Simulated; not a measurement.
# BaTiO3, r2SCAN0: a self-consistent calculation at fixed positions

Program: an electronic-structure code (development build), plane waves with its own PAW datasets. The cell matches entry 2100862 of the Crystallography Open Database, at 1.045 times its volume per atom.

## Input

Lengths are in Å, energies in eV and positions fractional. Keys for the starting density, mixing and convergence are left out.

```yaml
crystal:
  lattice:
    - [4.065595, 0.0, 0.0]
    - [0.0, 4.065595, 0.0]
    - [0.0, 0.0, 4.065595]
  atoms:
    - { symbol: Ba, position: [0.5, 0.5, 0.5] }
    - { symbol: Ti, position: [0.0, 0.0, 0.0], spin: 1.0 }
    - { symbol: O, position: [0.5, 0.0, 0.0] }
    - { symbol: O, position: [0.0, 0.5, 0.0] }
    - { symbol: O, position: [0.0, 0.0, 0.5] }
kpoints:
  mp_grid: { grid: [3, 3, 3], shift: [0, 0, 0] }
magnetization:
  spin_polarized: true
scf:
  occupations: { method: fermi_dirac, width: 0.0127 }
hamiltonian:
  pseudopotentials: { kind: paw }
  xc: r2scan0
basis:
  ecutwfc: 500
```

## Result

The hybrid ran on the mesh above. Its free energy and density were then corrected to a 5×5×5 mesh, by adding the change that an r2SCAN run showed between the two meshes.

- Free energy: -10181.2245 eV per cell, -2036.2449 eV per atom (its zero depends on the PAW datasets)
- Valence electrons: 40
- k-points at the start of the run: 4
- Spin: collinear, with every site's spin moment under 0.01 μB

Electrons near each atom are the smooth valence density's integral over a sphere (radii in Å: Ba 1.40, Ti 1.40, O 0.95). The spheres may overlap, only waves up to 11 Å⁻¹ are summed, and the values aren't ionic charges.

| Atom | Electrons |
|---|---|
| Ba 1 | 7.38 |
| Ti 2 | 11.29 |
| O 3 | 5.74 |
| O 4 | 5.74 |
| O 5 | 5.74 |

Long-wave Fourier components of the smooth valence density, as its integral over the cell times exp(-iG·r), in electrons:

| h k l | d, Å | Re | Im |
|---|---|---|---|
| 0 0 1 | 4.066 | 8.48 | 0.00 |
| 0 1 0 | 4.066 | 8.48 | 0.00 |
| 1 0 0 | 4.066 | 8.48 | 0.00 |
| 0 1 1 | 2.875 | 5.49 | 0.00 |
| 0 1 -1 | 2.875 | 5.49 | 0.00 |
| 1 0 1 | 2.875 | 5.49 | 0.00 |
| 1 0 -1 | 2.875 | 5.49 | 0.00 |
| 1 1 0 | 2.875 | 5.49 | 0.00 |
| 1 -1 0 | 2.875 | 5.49 | 0.00 |
| 1 1 1 | 2.347 | -7.39 | 0.00 |
| 1 1 -1 | 2.347 | -7.39 | 0.00 |
| 1 -1 1 | 2.347 | -7.39 | 0.00 |
| 1 -1 -1 | 2.347 | -7.39 | 0.00 |
| 0 0 2 | 2.033 | 15.2 | 0.00 |

This state isn't known to be the ground state. A hybrid can settle in a wrong state on a partly filled d or f shell, so these values are doubtful.
